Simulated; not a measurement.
# Be4Co4, PBE: a self-consistent calculation at fixed positions

Program: an electronic-structure code (development build), plane waves with its own PAW datasets. The cell is strained, with displaced atoms. It was generated, and needn't be a real material.

## Input

Lengths are in Å, energies in eV and positions fractional. Keys for the starting density, mixing and convergence are left out.

```yaml
crystal:
  lattice:
    - [5.295253, 0.035928, -0.005571]
    - [0.035928, 5.288614, 0.009597]
    - [-0.002786, 0.004798, 2.662649]
  atoms:
    - { symbol: Be, position: [0.00064, 0.999172, 0.943015] }
    - { symbol: Be, position: [0.999442, 0.498461, 0.02519] }
    - { symbol: Be, position: [0.492005, 0.992857, 0.9968] }
    - { symbol: Be, position: [0.509154, 0.514772, 0.044605] }
    - { symbol: Co, position: [0.232429, 0.234888, 0.555253] }
    - { symbol: Co, position: [0.199677, 0.75684, 0.524118] }
    - { symbol: Co, position: [0.740609, 0.267716, 0.470562] }
    - { symbol: Co, position: [0.779959, 0.745634, 0.470723] }
kpoints:
  mp_grid: { grid: [4, 4, 7], shift: [0.5, 0.5, 0.0] }
magnetization:
  spin_polarized: false
scf:
  occupations: { method: fermi_dirac }
  lower_state_search: "off"
hamiltonian:
  pseudopotentials: { kind: paw }
  xc: pbe
basis:
  ecutwfc: 420
```

## Result

- Free energy: -20876.8910 eV per cell, -2609.6114 eV per atom (its zero depends on the PAW datasets)
- Energy extrapolated to zero smearing: -20876.7515 eV per cell
- Valence electrons: 76
- k-points at the start of the run: 56
- Spin: not polarised

Electrons near each atom are the smooth valence density's integral over a sphere (radii in Å: Be 1.31, Co 1.39). The spheres may overlap, only waves up to 11 Å⁻¹ are summed, and the values aren't ionic charges.

| Atom | Electrons |
|---|---|
| Be 1 | 2.87 |
| Be 2 | 2.69 |
| Be 3 | 2.21 |
| Be 4 | 2.30 |
| Co 5 | 17.02 |
| Co 6 | 17.22 |
| Co 7 | 17.01 |
| Co 8 | 17.20 |

Long-wave Fourier components of the smooth valence density, as its integral over the cell times exp(-iG·r), in electrons:

| h k l | d, Å | Re | Im |
|---|---|---|---|
| 1 0 0 | 5.295 | 8.46 | 0.56 |
| 0 1 0 | 5.288 | -0.01 | 0.32 |
| 1 1 0 | 3.767 | -0.07 | 2.16 |
| 1 -1 0 | 3.716 | 0.77 | -10.0 |
| 0 0 1 | 2.663 | -44.2 | 1.46 |
| 2 0 0 | 2.647 | -41.8 | -6.66 |
| 0 2 0 | 2.644 | -44.7 | 0.71 |
| 0 1 1 | 2.382 | 2.12 | 0.40 |
| 1 0 -1 | 2.381 | -15.2 | -1.63 |
| 2 1 0 | 2.380 | -1.13 | 2.06 |
| 1 2 0 | 2.378 | -8.95 | -0.50 |
| 1 0 1 | 2.377 | 3.45 | 0.03 |
| 0 1 -1 | 2.375 | -2.02 | -1.59 |
| 2 -1 0 | 2.355 | 1.32 | -2.88 |

This state isn't known to be the ground state.
